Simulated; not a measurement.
# NaClO4SnNi2Tl, r2SCAN: a self-consistent calculation at fixed positions

Program: an electronic-structure code (development build), plane waves with its own PAW datasets. The cell is a stack of two films. It was generated, and needn't be a real material.

## Input

Lengths are in Å, energies in eV and positions fractional. Keys for the starting density, mixing and convergence are left out.

```yaml
crystal:
  lattice:
    - [4.917152, 0.029589, -0.060492]
    - [2.484201, 4.236972, -0.068575]
    - [-0.109231, -0.079917, 8.687395]
  atoms:
    - { symbol: Na, position: [0.707788, 0.594796, 0.368038] }
    - { symbol: Cl, position: [0.026489, 0.942995, 0.081717] }
    - { symbol: O, position: [0.204178, 0.126293, 0.169114] }
    - { symbol: O, position: [0.691711, 0.106442, 0.158767] }
    - { symbol: O, position: [0.373957, 0.268276, 0.443734] }
    - { symbol: O, position: [0.182902, 0.595156, 0.171317] }
    - { symbol: Sn, position: [0.589676, 0.259502, 0.621054] }
    - { symbol: Ni, position: [0.971242, 0.555684, 0.711067] }
    - { symbol: Ni, position: [0.614336, 0.279972, 0.912186] }
    - { symbol: Tl, position: [0.267617, 0.919186, 0.822704] }
kpoints:
  mp_grid: { grid: [4, 4, 2], shift: [0.5, 0.5, 0.5] }
magnetization:
  spin_polarized: false
scf:
  occupations: { method: fermi_dirac }
  lower_state_search: "off"
hamiltonian:
  pseudopotentials: { kind: paw }
  xc: r2scan
basis:
  ecutwfc: 500
```

## Result

- Free energy: -34020.3469 eV per cell, -3402.0347 eV per atom (its zero depends on the PAW datasets)
- Energy extrapolated to zero smearing: -34020.2750 eV per cell
- Valence electrons: 103
- k-points at the start of the run: 16
- Spin: not polarised

Electrons near each atom are the smooth valence density's integral over a sphere (radii in Å: Na 1.40, Cl 1.28, O 0.95, Sn 1.40, Ni 1.38, Tl 1.40). The spheres may overlap, only waves up to 11 Å⁻¹ are summed, and the values aren't ionic charges.

| Atom | Electrons |
|---|---|
| Na 1 | 8.11 |
| Cl 2 | 7.60 |
| O 3 | 5.55 |
| O 4 | 5.71 |
| O 5 | 5.60 |
| O 6 | 5.58 |
| Sn 7 | 12.61 |
| Ni 8 | 17.19 |
| Ni 9 | 17.33 |
| Tl 10 | 11.31 |

Long-wave Fourier components of the smooth valence density, as its integral over the cell times exp(-iG·r), in electrons:

| h k l | d, Å | Re | Im |
|---|---|---|---|
| 0 0 1 | 8.684 | 9.47 | 18.8 |
| 0 0 2 | 4.342 | -14.2 | -3.00 |
| 1 1 0 | 4.270 | 5.13 | 15.5 |
| 1 0 0 | 4.227 | -5.44 | 7.03 |
| 0 1 0 | 4.221 | -9.17 | -19.1 |
| 1 1 -1 | 3.879 | 23.7 | 2.74 |
| 0 1 -1 | 3.824 | 10.1 | 5.13 |
| 1 0 -1 | 3.819 | 5.80 | -4.63 |
| 1 1 1 | 3.786 | 14.7 | 2.16 |
| 1 0 1 | 3.782 | -3.35 | -2.58 |
| 0 1 1 | 3.770 | 18.9 | -12.6 |
| 1 1 -2 | 3.092 | 0.99 | 0.80 |
| 0 1 -2 | 3.054 | 6.68 | -12.4 |
| 1 0 -2 | 3.047 | -13.0 | 22.6 |

This state isn't known to be the ground state.
